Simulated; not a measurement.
# Eu2Cl2N4H4, PBE: a self-consistent calculation at fixed positions

Program: an electronic-structure code (development build), plane waves with its own PAW datasets. The cell is a known structure type with other elements put in, then strained and with its atoms displaced. It was generated, and needn't be a real material.

## Input

Lengths are in Å, energies in eV and positions fractional. Keys for the starting density, mixing and convergence are left out.

```yaml
crystal:
  lattice:
    - [6.277415, -0.049591, -0.051517]
    - [-0.030445, 3.819923, 0.020737]
    - [-2.628689, 0.054564, 6.35989]
  atoms:
    - { symbol: Eu, position: [0.310279, 0.250363, 0.124056] }
    - { symbol: Eu, position: [0.701248, 0.754683, 0.879068] }
    - { symbol: Cl, position: [0.24431, 0.747852, 0.436105] }
    - { symbol: Cl, position: [0.758168, 0.248173, 0.559194] }
    - { symbol: "N", position: [0.096859, 0.763182, 0.912723] }
    - { symbol: "N", position: [0.902494, 0.253211, 0.088049] }
    - { symbol: "N", position: [0.571944, 0.741548, 0.155563] }
    - { symbol: "N", position: [0.434056, 0.246172, 0.836745] }
    - { symbol: H, position: [0.058982, 0.737457, 0.766077] }
    - { symbol: H, position: [0.938493, 0.247165, 0.243961] }
    - { symbol: H, position: [0.679634, 0.744427, 0.298902] }
    - { symbol: H, position: [0.317562, 0.264795, 0.706589] }
kpoints:
  mp_grid: { grid: [3, 5, 3], shift: [0.5, 0.5, 0.5] }
magnetization:
  spin_polarized: false
scf:
  occupations: { method: fermi_dirac }
  lower_state_search: "off"
hamiltonian:
  pseudopotentials: { kind: paw }
  xc: pbe
basis:
  ecutwfc: 420
```

## Result

- Free energy: -21283.4224 eV per cell, -1773.6185 eV per atom (its zero depends on the PAW datasets)
- Energy extrapolated to zero smearing: -21282.8011 eV per cell
- Valence electrons: 72
- k-points at the start of the run: 23
- Spin: not polarised

Electrons near each atom are the smooth valence density's integral over a sphere (radii in Å: Eu 1.40, Cl 1.28, N 1.02, H 0.66). The spheres may overlap, only waves up to 11 Å⁻¹ are summed, and the values aren't ionic charges.

| Atom | Electrons |
|---|---|
| Eu 1 | 14.71 |
| Eu 2 | 14.74 |
| Cl 3 | 6.18 |
| Cl 4 | 6.18 |
| N 5 | 4.95 |
| N 6 | 4.88 |
| N 7 | 4.96 |
| N 8 | 4.99 |
| H 9 | 1.10 |
| H 10 | 0.98 |
| H 11 | 1.09 |
| H 12 | 1.19 |

Long-wave Fourier components of the smooth valence density, as its integral over the cell times exp(-iG·r), in electrons:

| h k l | d, Å | Re | Im |
|---|---|---|---|
| 0 0 1 | 6.338 | 22.2 | -0.26 |
| 1 0 0 | 5.782 | -8.89 | 0.51 |
| 1 0 -1 | 5.459 | 9.47 | -0.09 |
| 0 1 0 | 3.819 | 0.32 | -0.01 |
| 1 0 1 | 3.626 | -15.0 | 0.85 |
| 1 0 -2 | 3.391 | 12.9 | -0.17 |
| 0 1 1 | 3.287 | -8.55 | 0.99 |
| 0 1 -1 | 3.256 | 9.20 | -0.27 |
| 1 -1 0 | 3.202 | 11.0 | -0.60 |
| 1 1 0 | 3.171 | -10.5 | 0.82 |
| 0 0 2 | 3.169 | 4.41 | 0.11 |
| 1 -1 -1 | 3.158 | 13.3 | -0.54 |
| 2 0 -1 | 3.130 | -6.61 | 0.55 |
| 1 1 -1 | 3.102 | -12.3 | 0.60 |

This state isn't known to be the ground state.
